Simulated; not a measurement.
# Ba3In2O6, a composed functional: a self-consistent calculation at fixed positions

Program: an electronic-structure code (development build), plane waves with its own PAW datasets. The cell is strained, with displaced atoms. It was generated, and needn't be a real material.

## Input

Lengths are in Å, energies in eV and positions fractional. Keys for the starting density, mixing and convergence are left out.

```yaml
crystal:
  lattice:
    - [-0.040928, 4.157039, -0.028676]
    - [4.201556, -0.040928, 0.093719]
    - [1.837895, 2.132229, -10.827702]
  atoms:
    - { symbol: Ba, position: [0.502631, 0.497496, 0.992782] }
    - { symbol: In, position: [0.108597, 0.096417, 0.794521] }
    - { symbol: In, position: [0.897738, 0.903849, 0.204003] }
    - { symbol: O, position: [0.192502, 0.192266, 0.601847] }
    - { symbol: O, position: [0.799582, 0.794322, 0.390429] }
    - { symbol: Ba, position: [0.684969, 0.683167, 0.630984] }
    - { symbol: Ba, position: [0.30674, 0.321457, 0.367014] }
    - { symbol: O, position: [0.075054, 0.588375, 0.836323] }
    - { symbol: O, position: [0.57304, 0.076638, 0.834023] }
    - { symbol: O, position: [0.915801, 0.408806, 0.170471] }
    - { symbol: O, position: [0.419862, 0.911488, 0.169083] }
kpoints:
  mp_grid: { grid: [5, 4, 2], shift: [0.5, 0.0, 0.5] }
magnetization:
  spin_polarized: false
scf:
  occupations: { method: fermi_dirac }
  lower_state_search: "off"
hamiltonian:
  pseudopotentials: { kind: paw }
  xc: { exchange: r2scan, correlation: pbe }
basis:
  ecutwfc: 500
```

## Result

- Free energy: -32537.4657 eV per cell, -2957.9514 eV per atom (its zero depends on the PAW datasets)
- Energy extrapolated to zero smearing: -32537.4656 eV per cell
- Valence electrons: 92
- k-points at the start of the run: 20
- Spin: not polarised

Electrons near each atom are the smooth valence density's integral over a sphere (radii in Å: Ba 1.40, In 1.40, O 0.95). The spheres may overlap, only waves up to 11 Å⁻¹ are summed, and the values aren't ionic charges.

| Atom | Electrons |
|---|---|
| Ba 1 | 7.42 |
| In 2 | 11.71 |
| In 3 | 11.79 |
| O 4 | 5.67 |
| O 5 | 5.69 |
| Ba 6 | 7.36 |
| Ba 7 | 7.38 |
| O 8 | 5.72 |
| O 9 | 5.73 |
| O 10 | 5.71 |
| O 11 | 5.72 |

Long-wave Fourier components of the smooth valence density, as its integral over the cell times exp(-iG·r), in electrons:

| h k l | d, Å | Re | Im |
|---|---|---|---|
| 0 0 1 | 10.851 | 6.17 | -0.11 |
| 0 0 2 | 5.426 | -21.0 | 0.92 |
| 0 1 0 | 4.156 | 8.81 | 0.37 |
| 1 0 1 | 4.092 | 8.46 | -0.41 |
| 0 1 1 | 4.088 | 8.09 | 0.37 |
| 1 0 0 | 4.072 | 8.52 | -0.16 |
| 0 1 -1 | 3.703 | -9.53 | -0.16 |
| 1 0 2 | 3.624 | -9.96 | -0.58 |
| 0 0 3 | 3.617 | -17.4 | 1.77 |
| 1 0 -1 | 3.584 | -11.2 | 0.60 |
| 0 1 2 | 3.563 | -11.8 | -1.33 |
| 0 1 -2 | 3.087 | -15.7 | 0.53 |
| 1 0 3 | 3.022 | -15.2 | 0.51 |
| 1 0 -2 | 2.982 | -15.3 | 0.29 |

This state isn't known to be the ground state.
